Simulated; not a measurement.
# Ge4Yb4In4, PBE +U: a self-consistent calculation at fixed positions

Program: an electronic-structure code (development build), plane waves with its own PAW datasets. The cell is a known structure type with other elements put in, at an estimated volume. It was generated, and needn't be a real material.

## Input

Lengths are in Å, energies in eV and positions fractional. Keys for the starting density, mixing and convergence are left out.

```yaml
crystal:
  lattice:
    - [2.27053392, 3.93268414, 0.0]
    - [-2.27053392, 3.93268414, 7.37961161]
    - [4.54106785, 0.0, 7.37961161]
  atoms:
    - { symbol: Ge, position: [0.3557, 0.311, 0.9776] }
    - { symbol: Ge, position: [0.8557, 0.811, 0.4776] }
    - { symbol: Ge, position: [0.10565, 0.22765, 0.56095] }
    - { symbol: Ge, position: [0.60565, 0.72765, 0.06095] }
    - { symbol: Yb, position: [0.00295, 0.99705, 0.99705], spin: 1.0 }
    - { symbol: Yb, position: [0.50295, 0.49705, 0.49705], spin: 1.0 }
    - { symbol: Yb, position: [0.25295, 0.74705, 0.74705], spin: 1.0 }
    - { symbol: Yb, position: [0.75295, 0.24705, 0.24705], spin: 1.0 }
    - { symbol: In, position: [0.15, 0.5167, 0.1833] }
    - { symbol: In, position: [0.65, 0.0167, 0.6833] }
    - { symbol: In, position: [0.39995, 0.93335, 0.26665] }
    - { symbol: In, position: [0.89995, 0.43335, 0.76665] }
kpoints:
  mp_grid: { grid: [4, 3, 3], shift: [0.5, 0.0, 0.0] }
magnetization:
  spin_polarized: true
scf:
  occupations: { method: gaussian, width: 0.0219 }
hamiltonian:
  pseudopotentials: { kind: paw }
  xc: pbe
  hubbard:
    projectors: all-electron-ortho-atomic
    sites: [{ species: Yb, l: f, u: 5.09, j: 0.42 }]
basis:
  ecutwfc: 420
```

## Result

- Free energy: -94752.5603 eV per cell, -7896.0467 eV per atom (its zero depends on the PAW datasets)
- Energy extrapolated to zero smearing: -94752.5595 eV per cell
- Valence electrons: 204
- k-points at the start of the run: 18
- Spin: collinear, with every site's spin moment under 0.01 μB

Electrons near each atom are the smooth valence density's integral over a sphere (radii in Å: Ge 1.40, Yb 1.40, In 1.40). The spheres may overlap, only waves up to 11 Å⁻¹ are summed, and the values aren't ionic charges.

| Atom | Electrons |
|---|---|
| Ge 1 | 12.97 |
| Ge 2 | 12.97 |
| Ge 3 | 12.97 |
| Ge 4 | 12.97 |
| Yb 5 | 22.18 |
| Yb 6 | 22.18 |
| Yb 7 | 22.18 |
| Yb 8 | 22.18 |
| In 9 | 11.66 |
| In 10 | 11.66 |
| In 11 | 11.66 |
| In 12 | 11.66 |

Long-wave Fourier components of the smooth valence density, as its integral over the cell times exp(-iG·r), in electrons:

| h k l | d, Å | Re | Im |
|---|---|---|---|
| 1 1 0 | 3.933 | 34.8 | 0.00 |
| 0 1 -1 | 3.933 | 34.8 | 0.01 |
| 1 0 1 | 3.933 | 34.8 | -0.01 |
| 0 2 2 | 3.690 | 6.59 | 4.65 |
| 1 2 1 | 3.471 | 7.24 | -17.8 |
| 1 0 -1 | 3.471 | -7.24 | -17.8 |
| 0 0 2 | 3.471 | 7.24 | -17.8 |
| 1 1 2 | 3.471 | -7.24 | 17.8 |
| 0 2 0 | 3.471 | -7.23 | 17.8 |
| 1 -1 0 | 3.471 | 7.23 | 17.8 |
| 1 3 2 | 2.691 | 88.4 | 4.14 |
| 1 -1 -2 | 2.691 | 88.4 | -4.14 |
| 0 1 3 | 2.691 | 88.4 | 4.13 |
| 1 2 3 | 2.691 | 88.4 | 4.15 |

This state isn't known to be the ground state.
